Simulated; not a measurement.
# Zn8Ti4, PBE: a self-consistent calculation at fixed positions

Program: an electronic-structure code (development build), plane waves with its own PAW datasets. The cell is disordered. It was generated, and needn't be a real material.

## Input

Lengths are in Å, energies in eV and positions fractional. Keys for the starting density, mixing and convergence are left out.

```yaml
crystal:
  lattice:
    - [5.0236, -0.803327, -1.198828]
    - [-0.956267, 7.068649, 0.543699]
    - [3.510761, -0.325626, 4.738806]
  atoms:
    - { symbol: Zn, position: [0.244261, 0.058476, 0.326724] }
    - { symbol: Zn, position: [0.068163, 0.177663, 0.731067] }
    - { symbol: Zn, position: [0.629487, 0.912523, 0.081934] }
    - { symbol: Zn, position: [0.594573, 0.035434, 0.736597] }
    - { symbol: Zn, position: [0.127608, 0.730608, 0.197087] }
    - { symbol: Zn, position: [0.270825, 0.515485, 0.864834] }
    - { symbol: Zn, position: [0.374399, 0.812865, 0.506381] }
    - { symbol: Zn, position: [0.96167, 0.190939, 0.160955] }
    - { symbol: Ti, position: [0.624353, 0.350428, 0.522858] }
    - { symbol: Ti, position: [0.710803, 0.398855, 0.972177] }
    - { symbol: Ti, position: [0.228198, 0.453533, 0.38511] }
    - { symbol: Ti, position: [0.810224, 0.738613, 0.668754] }
kpoints:
  mp_grid: { grid: [4, 3, 4], shift: [0.5, 0.0, 0.5] }
magnetization:
  spin_polarized: false
scf:
  occupations: { method: fermi_dirac }
  lower_state_search: "off"
hamiltonian:
  pseudopotentials: { kind: paw }
  xc: pbe
basis:
  ecutwfc: 420
```

## Result

- Free energy: -36547.7909 eV per cell, -3045.6492 eV per atom (its zero depends on the PAW datasets)
- Energy extrapolated to zero smearing: -36547.6080 eV per cell
- Valence electrons: 144
- k-points at the start of the run: 24
- Spin: not polarised

Electrons near each atom are the smooth valence density's integral over a sphere (radii in Å: Zn 1.40, Ti 1.40). The spheres may overlap, only waves up to 11 Å⁻¹ are summed, and the values aren't ionic charges.

| Atom | Electrons |
|---|---|
| Zn 1 | 11.62 |
| Zn 2 | 11.71 |
| Zn 3 | 11.62 |
| Zn 4 | 11.60 |
| Zn 5 | 11.53 |
| Zn 6 | 11.58 |
| Zn 7 | 11.58 |
| Zn 8 | 11.58 |
| Ti 9 | 10.98 |
| Ti 10 | 10.77 |
| Ti 11 | 10.95 |
| Ti 12 | 10.92 |

Long-wave Fourier components of the smooth valence density, as its integral over the cell times exp(-iG·r), in electrons:

| h k l | d, Å | Re | Im |
|---|---|---|---|
| 0 1 0 | 6.820 | 5.29 | -6.06 |
| 0 0 1 | 5.417 | -4.95 | 1.23 |
| 1 0 0 | 4.588 | -1.58 | -8.14 |
| 1 0 1 | 4.474 | -11.2 | 4.07 |
| 1 -1 0 | 4.462 | -10.4 | 15.6 |
| 0 1 1 | 4.352 | 1.08 | -7.74 |
| 1 -1 1 | 4.246 | -9.16 | 21.0 |
| 0 1 -1 | 4.140 | -5.08 | 1.16 |
| 0 2 0 | 3.410 | -0.81 | 5.97 |
| 1 1 1 | 3.381 | -5.16 | -3.15 |
| 1 1 0 | 3.376 | 1.85 | -2.66 |
| 1 -2 0 | 3.228 | -6.97 | 17.6 |
| 1 -2 1 | 3.101 | 5.28 | 2.36 |
| 1 -1 -1 | 2.973 | 3.23 | 5.55 |

This state isn't known to be the ground state.
